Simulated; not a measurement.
# AsSc, PBE: a self-consistent calculation at fixed positions

Program: an electronic-structure code (development build), plane waves with its own PAW datasets. The cell is a known structure type with other elements put in, at an estimated volume. It was generated, and needn't be a real material.

## Input

Lengths are in Å, energies in eV and positions fractional. Keys for the starting density, mixing and convergence are left out.

```yaml
crystal:
  lattice:
    - [0.0, 2.655681, 2.655681]
    - [2.655681, 0.0, 2.655681]
    - [2.655681, 2.655681, 0.0]
  atoms:
    - { symbol: As, position: [0.5, 0.5, 0.5] }
    - { symbol: Sc, position: [0.0, 0.0, 0.0] }
kpoints:
  mp_grid: { grid: [6, 6, 6], shift: [0.0, 0.0, 0.0] }
magnetization:
  spin_polarized: false
scf:
  occupations: { method: methfessel_paxton, width: 0.2119 }
  lower_state_search: "off"
hamiltonian:
  pseudopotentials: { kind: paw }
  xc: pbe
basis:
  ecutwfc: 420
```

## Result

- Free energy: -6994.5951 eV per cell, -3497.2976 eV per atom (its zero depends on the PAW datasets)
- Energy extrapolated to zero smearing: -6994.5946 eV per cell
- Valence electrons: 26
- k-points at the start of the run: 16
- Spin: not polarised

Electrons near each atom are the smooth valence density's integral over a sphere (radii in Å: As 1.40, Sc 1.40). The spheres may overlap, only waves up to 11 Å⁻¹ are summed, and the values aren't ionic charges.

| Atom | Electrons |
|---|---|
| As 1 | 14.42 |
| Sc 2 | 9.73 |

Long-wave Fourier components of the smooth valence density, as its integral over the cell times exp(-iG·r), in electrons:

| h k l | d, Å | Re | Im |
|---|---|---|---|
| 0 0 1 | 3.067 | -3.84 | 0.00 |
| 0 1 0 | 3.067 | -3.84 | 0.00 |
| 1 0 0 | 3.067 | -3.84 | 0.00 |
| 1 1 1 | 3.067 | -3.84 | 0.00 |
| 0 1 1 | 2.656 | 14.9 | 0.00 |
| 1 0 1 | 2.656 | 14.9 | 0.00 |
| 1 1 0 | 2.656 | 14.9 | 0.00 |
| 1 2 1 | 1.878 | 10.4 | 0.00 |
| 2 1 1 | 1.878 | 10.4 | 0.00 |
| 0 1 -1 | 1.878 | 10.4 | 0.00 |
| 1 0 -1 | 1.878 | 10.4 | 0.00 |
| 1 1 2 | 1.878 | 10.4 | 0.00 |
| 1 -1 0 | 1.878 | 10.4 | 0.00 |
| 0 1 2 | 1.601 | -2.68 | 0.00 |

This state isn't known to be the ground state.
